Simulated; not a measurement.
# Zr4Fe8, r2SCAN: a self-consistent calculation at fixed positions

Program: an electronic-structure code (development build), plane waves with its own PAW datasets. The cell is strained, with displaced atoms. It was generated, and needn't be a real material.

## Input

Lengths are in Å, energies in eV and positions fractional. Keys for the starting density, mixing and convergence are left out.

```yaml
crystal:
  lattice:
    - [-3.535455, 0.033498, 3.334538]
    - [3.530106, -0.009172, 3.329189]
    - [-0.04267, 7.130218, 0.024327]
  atoms:
    - { symbol: Zr, position: [0.001967, 0.005332, 0.994813] }
    - { symbol: Zr, position: [0.492922, 0.492044, 0.504027] }
    - { symbol: Zr, position: [0.010547, 0.512294, 0.249453] }
    - { symbol: Zr, position: [0.512788, 0.999335, 0.740707] }
    - { symbol: Fe, position: [0.000938, 0.247294, 0.618526] }
    - { symbol: Fe, position: [0.50695, 0.759336, 0.127101] }
    - { symbol: Fe, position: [0.269431, 0.499938, 0.878241] }
    - { symbol: Fe, position: [0.761617, 0.997005, 0.36907] }
    - { symbol: Fe, position: [0.242862, 0.013537, 0.376748] }
    - { symbol: Fe, position: [0.733507, 0.497257, 0.881548] }
    - { symbol: Fe, position: [0.01713, 0.753156, 0.622103] }
    - { symbol: Fe, position: [0.521308, 0.255415, 0.134205] }
kpoints:
  mp_grid: { grid: [4, 4, 3], shift: [0.5, 0.5, 0.5] }
magnetization:
  spin_polarized: false
scf:
  occupations: { method: gaussian, width: 0.0525 }
  lower_state_search: "off"
hamiltonian:
  pseudopotentials: { kind: paw }
  xc: r2scan
basis:
  ecutwfc: 500
```

## Result

- Free energy: -52664.2662 eV per cell, -4388.6888 eV per atom (its zero depends on the PAW datasets)
- Energy extrapolated to zero smearing: -52664.2505 eV per cell
- Valence electrons: 176
- k-points at the start of the run: 24
- Spin: not polarised

Electrons near each atom are the smooth valence density's integral over a sphere (radii in Å: Zr 1.40, Fe 1.40). The spheres may overlap, only waves up to 11 Å⁻¹ are summed, and the values aren't ionic charges.

| Atom | Electrons |
|---|---|
| Zr 1 | 10.11 |
| Zr 2 | 10.17 |
| Zr 3 | 10.15 |
| Zr 4 | 10.16 |
| Fe 5 | 16.15 |
| Fe 6 | 16.15 |
| Fe 7 | 16.12 |
| Fe 8 | 16.18 |
| Fe 9 | 16.21 |
| Fe 10 | 16.15 |
| Fe 11 | 16.10 |
| Fe 12 | 16.16 |

Long-wave Fourier components of the smooth valence density, as its integral over the cell times exp(-iG·r), in electrons:

| h k l | d, Å | Re | Im |
|---|---|---|---|
| 0 0 1 | 7.130 | -1.04 | -1.72 |
| 1 0 0 | 4.851 | -1.42 | 0.52 |
| 0 1 0 | 4.844 | 0.83 | -1.21 |
| 1 0 1 | 4.036 | -21.8 | 22.0 |
| 0 1 -1 | 4.013 | -22.0 | 22.2 |
| 0 1 1 | 4.001 | -22.9 | -19.8 |
| 1 0 -1 | 3.986 | -26.2 | -14.9 |
| 0 0 2 | 3.565 | 0.61 | -0.73 |
| 1 -1 0 | 3.533 | 3.16 | 0.75 |
| 1 1 0 | 3.332 | 5.65 | 1.59 |
| 1 -1 1 | 3.181 | -0.55 | 1.23 |
| 1 -1 -1 | 3.150 | 0.41 | -0.16 |
| 1 1 1 | 3.027 | 2.35 | 1.79 |
| 1 1 -1 | 3.010 | 0.84 | -3.43 |

This state isn't known to be the ground state.
